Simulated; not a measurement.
# Si2Er2, PBE: a self-consistent calculation at fixed positions

Program: an electronic-structure code (development build), plane waves with its own PAW datasets. The cell is disordered. It was generated, and needn't be a real material.

## Input

Lengths are in Å, energies in eV and positions fractional. Keys for the starting density, mixing and convergence are left out.

```yaml
crystal:
  lattice:
    - [4.040381, -1.139842, 0.305704]
    - [1.004182, 5.058143, 1.094647]
    - [1.053114, -0.520494, 4.340097]
  atoms:
    - { symbol: Si, position: [0.495397, 0.69866, 0.771497] }
    - { symbol: Si, position: [0.148411, 0.965969, 0.578939] }
    - { symbol: Er, position: [0.781691, 0.009586, 0.169777] }
    - { symbol: Er, position: [0.10739, 0.487568, 0.404066] }
kpoints:
  mp_grid: { grid: [5, 4, 4], shift: [0.0, 0.0, 0.0] }
magnetization:
  spin_polarized: false
scf:
  occupations: { method: fermi_dirac }
  lower_state_search: "off"
hamiltonian:
  pseudopotentials: { kind: paw }
  xc: pbe
basis:
  ecutwfc: 420
```

## Result

- Free energy: -25444.4141 eV per cell, -6361.1035 eV per atom (its zero depends on the PAW datasets)
- Energy extrapolated to zero smearing: -25443.9036 eV per cell
- Valence electrons: 52
- k-points at the start of the run: 42
- Spin: not polarised

Electrons near each atom are the smooth valence density's integral over a sphere (radii in Å: Si 1.40, Er 1.40). The spheres may overlap, only waves up to 11 Å⁻¹ are summed, and the values aren't ionic charges.

| Atom | Electrons |
|---|---|
| Si 1 | 3.36 |
| Si 2 | 3.62 |
| Er 3 | 20.19 |
| Er 4 | 20.12 |

Long-wave Fourier components of the smooth valence density, as its integral over the cell times exp(-iG·r), in electrons:

| h k l | d, Å | Re | Im |
|---|---|---|---|
| 0 1 0 | 5.191 | 1.86 | 0.61 |
| 0 0 1 | 4.193 | -7.58 | -21.8 |
| 1 0 0 | 3.954 | 15.7 | 4.23 |
| 0 1 1 | 3.558 | 16.3 | -4.27 |
| 1 0 1 | 3.534 | -1.18 | 5.97 |
| 1 -1 0 | 3.331 | -8.00 | 26.0 |
| 0 1 -1 | 3.029 | 20.5 | 4.85 |
| 1 1 0 | 2.987 | -7.09 | 20.4 |
| 1 1 1 | 2.973 | 29.1 | 4.86 |
| 1 -1 1 | 2.873 | 26.4 | 4.33 |
| 0 2 0 | 2.595 | 26.2 | 0.23 |
| 1 0 -1 | 2.487 | -13.9 | 21.0 |
| 1 -1 -1 | 2.406 | -7.20 | -4.52 |
| 0 2 1 | 2.389 | -4.39 | -20.2 |

This state isn't known to be the ground state.
